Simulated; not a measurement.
# O8Be2Re2, r2SCAN +U: a self-consistent calculation at fixed positions

Program: an electronic-structure code (development build), plane waves with its own PAW datasets. The cell is a slab in vacuum. It was generated, and needn't be a real material.

## Input

Lengths are in Å, energies in eV and positions fractional. Keys for the starting density, mixing and convergence are left out.

```yaml
crystal:
  lattice:
    - [5.21837, 0.0, 0.0]
    - [2.01616, -6.299772, 0.0]
    - [0.0, 0.0, 15.913856]
  atoms:
    - { symbol: O, position: [0.313103, 0.731737, 0.170673] }
    - { symbol: O, position: [0.906525, 0.807527, 0.031576] }
    - { symbol: Be, position: [0.30506, 0.137752, 0.048619] }
    - { symbol: Be, position: [0.916855, 0.397273, 0.151465] }
    - { symbol: O, position: [0.042304, 0.107716, 0.117223] }
    - { symbol: O, position: [0.81961, 0.667964, 0.179027] }
    - { symbol: O, position: [0.1713, 0.428759, 0.084442] }
    - { symbol: O, position: [0.411418, 0.862313, 0.025408] }
    - { symbol: O, position: [0.558235, 0.104037, 0.136786] }
    - { symbol: O, position: [0.663993, 0.42296, 0.067808] }
    - { symbol: Re, position: [0.294647, 0.649032, 0.05669] }
    - { symbol: Re, position: [0.935526, 0.892648, 0.148648] }
kpoints:
  mp_grid: { grid: [4, 3, 1], shift: [0.5, 0.5, 0.0] }
magnetization:
  spin_polarized: false
scf:
  occupations: { method: fermi_dirac, width: 0.0127 }
  lower_state_search: "off"
hamiltonian:
  pseudopotentials: { kind: paw }
  xc: r2scan
  hubbard:
    projectors: all-electron-ortho-atomic
    sites: [{ species: Re, l: d, u_eff: 3.56 }]
basis:
  ecutwfc: 500
```

## Result

- Free energy: -26481.4458 eV per cell, -2206.7872 eV per atom (its zero depends on the PAW datasets)
- Energy extrapolated to zero smearing: -26481.4458 eV per cell
- Valence electrons: 82
- k-points at the start of the run: 6
- Spin: not polarised

Electrons near each atom are the smooth valence density's integral over a sphere (radii in Å: O 0.95, Be 1.31, Re 1.40). The spheres may overlap, only waves up to 11 Å⁻¹ are summed, and the values aren't ionic charges.

| Atom | Electrons |
|---|---|
| O 1 | 5.71 |
| O 2 | 5.64 |
| Be 3 | 2.20 |
| Be 4 | 2.43 |
| O 5 | 5.89 |
| O 6 | 5.74 |
| O 7 | 5.84 |
| O 8 | 5.79 |
| O 9 | 5.57 |
| O 10 | 5.57 |
| Re 11 | 14.70 |
| Re 12 | 14.71 |

Eigenvalues of the Hubbard occupation matrices (for one spin):

- Re 11 5d: 0.39 0.42 0.43 0.45 0.66
- Re 12 5d: 0.40 0.42 0.43 0.46 0.67

Long-wave Fourier components of the smooth valence density, as its integral over the cell times exp(-iG·r), in electrons:

| h k l | d, Å | Re | Im |
|---|---|---|---|
| 0 0 1 | 15.914 | 61.2 | -45.7 |
| 0 0 2 | 7.957 | 17.5 | -58.5 |
| 0 1 0 | 6.300 | 3.16 | 24.4 |
| 0 1 1 | 5.857 | 12.9 | 13.2 |
| 0 1 -1 | 5.857 | -12.1 | 21.5 |
| 0 0 3 | 5.305 | -13.9 | -38.1 |
| 1 0 0 | 4.970 | 7.64 | -6.18 |
| 0 1 2 | 4.939 | 7.03 | 0.94 |
| 0 1 -2 | 4.939 | -18.0 | 7.92 |
| 1 0 1 | 4.744 | 3.49 | -15.1 |
| 1 0 -1 | 4.744 | 3.49 | 0.12 |
| 1 1 0 | 4.652 | 12.6 | 11.0 |
| 1 1 1 | 4.465 | 18.5 | 1.33 |
| 1 1 -1 | 4.465 | 2.89 | 13.3 |

This state isn't known to be the ground state.
